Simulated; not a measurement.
# TeNi3O6, PBE: a self-consistent calculation at fixed positions

Program: an electronic-structure code (development build), plane waves with its own PAW datasets. The cell is strained, with displaced atoms. It was generated, and needn't be a real material.

## Input

Lengths are in Å, energies in eV and positions fractional. Keys for the starting density, mixing and convergence are left out.

```yaml
crystal:
  lattice:
    - [5.435686, -0.089132, -0.02755]
    - [-2.795034, 4.470711, -0.060308]
    - [-2.768327, 1.443087, 4.674258]
  atoms:
    - { symbol: Te, position: [0.196652, 0.872369, 0.437658] }
    - { symbol: Ni, position: [0.658299, 0.397534, 0.928298] }
    - { symbol: Ni, position: [0.3445, 0.642173, 0.04925] }
    - { symbol: O, position: [0.415006, 0.233912, 0.24518] }
    - { symbol: O, position: [0.7391, 0.914922, 0.253824] }
    - { symbol: O, position: [0.057515, 0.553484, 0.244746] }
    - { symbol: Ni, position: [0.896432, 0.139139, 0.59093] }
    - { symbol: O, position: [0.568932, 0.76997, 0.739147] }
    - { symbol: O, position: [0.269459, 0.082564, 0.739819] }
    - { symbol: O, position: [0.954484, 0.435859, 0.769668] }
kpoints:
  mp_grid: { grid: [4, 4, 4], shift: [0.5, 0.0, 0.0] }
magnetization:
  spin_polarized: false
scf:
  occupations: { method: fermi_dirac }
  lower_state_search: "off"
hamiltonian:
  pseudopotentials: { kind: paw }
  xc: pbe
basis:
  ecutwfc: 420
```

## Result

- Free energy: -27894.3511 eV per cell, -2789.4351 eV per atom (its zero depends on the PAW datasets)
- Energy extrapolated to zero smearing: -27894.1944 eV per cell
- Valence electrons: 106
- k-points at the start of the run: 32
- Spin: not polarised

Electrons near each atom are the smooth valence density's integral over a sphere (radii in Å: Te 1.40, Ni 1.38, O 0.95). The spheres may overlap, only waves up to 11 Å⁻¹ are summed, and the values aren't ionic charges.

| Atom | Electrons |
|---|---|
| Te 1 | 14.72 |
| Ni 2 | 17.62 |
| Ni 3 | 17.75 |
| O 4 | 5.79 |
| O 5 | 5.52 |
| O 6 | 5.64 |
| Ni 7 | 17.70 |
| O 8 | 5.66 |
| O 9 | 5.60 |
| O 10 | 5.55 |

Long-wave Fourier components of the smooth valence density, as its integral over the cell times exp(-iG·r), in electrons:

| h k l | d, Å | Re | Im |
|---|---|---|---|
| 0 0 1 | 4.683 | 4.77 | 5.85 |
| 1 -1 -1 | 4.448 | -0.18 | -5.66 |
| 1 0 0 | 4.304 | -1.22 | -2.32 |
| 0 1 0 | 4.259 | -3.48 | -0.95 |
| 1 -1 0 | 3.922 | -11.9 | 5.21 |
| 1 0 -1 | 3.873 | -11.7 | -2.10 |
| 0 1 1 | 3.687 | -20.1 | 4.95 |
| 1 -1 -2 | 2.803 | -38.7 | 4.26 |
| 0 1 -1 | 2.796 | -43.7 | 4.32 |
| 1 0 1 | 2.748 | -37.1 | 3.78 |
| 2 -1 -1 | 2.716 | 34.3 | -8.22 |
| 1 -2 -1 | 2.629 | 35.0 | 1.77 |
| 1 1 0 | 2.555 | 28.4 | -9.30 |
| 1 0 -2 | 2.421 | -0.51 | 3.59 |

This state isn't known to be the ground state.
